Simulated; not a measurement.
# I, r2SCAN: a self-consistent calculation at fixed positions

Program: an electronic-structure code (development build), plane waves with its own PAW datasets. The system is an isolated atom, molecule or cluster in a periodic box.

## Input

Lengths are in Å, energies in eV and positions fractional. Keys for the starting density, mixing and convergence are left out.

```yaml
crystal:
  lattice:
    - [11.611176, 0.0, 0.0]
    - [0.0, 10.828792, 0.0]
    - [0.0, 0.0, 10.794537]
  atoms:
    - { symbol: I, position: [0.345465, 1.9e-05, 0.471186] }
kpoints:
  mp_grid: { grid: [1, 1, 1], shift: [0.0, 0.0, 0.0] }
magnetization:
  spin_polarized: false
scf:
  occupations: { method: fermi_dirac, width: 0.0152 }
  lower_state_search: "off"
hamiltonian:
  pseudopotentials: { kind: paw }
  xc: r2scan
basis:
  ecutwfc: 500
```

## Result

- Free energy: -7526.3668 eV per cell, -7526.3668 eV per atom (its zero depends on the PAW datasets)
- Energy extrapolated to zero smearing: -7526.3463 eV per cell
- Valence electrons: 17
- k-points at the start of the run: 1
- Spin: not polarised

Electrons near each atom are the smooth valence density's integral over a sphere (radii in Å: I 1.40). The spheres may overlap, only waves up to 11 Å⁻¹ are summed, and the values aren't ionic charges.

| Atom | Electrons |
|---|---|
| I 1 | 14.88 |

Long-wave Fourier components of the smooth valence density, as its integral over the cell times exp(-iG·r), in electrons:

| h k l | d, Å | Re | Im |
|---|---|---|---|
| 1 0 0 | 11.611 | -9.20 | -13.4 |
| 0 1 0 | 10.829 | 16.2 | 0.00 |
| 0 0 1 | 10.794 | -15.9 | -2.91 |
| 1 1 0 | 7.919 | -8.77 | -12.8 |
| 1 -1 0 | 7.919 | -8.77 | -12.8 |
| 1 0 1 | 7.906 | 6.32 | 14.2 |
| 1 0 -1 | 7.906 | 10.9 | 11.0 |
| 0 1 1 | 7.645 | -15.2 | -2.78 |
| 0 1 -1 | 7.645 | -15.2 | 2.78 |
| 1 1 1 | 6.385 | 6.04 | 13.6 |
| 1 1 -1 | 6.385 | 10.5 | 10.5 |
| 1 -1 1 | 6.385 | 6.03 | 13.6 |
| 1 -1 -1 | 6.385 | 10.4 | 10.5 |
| 2 0 0 | 5.806 | -5.24 | 13.5 |

This state isn't known to be the ground state.
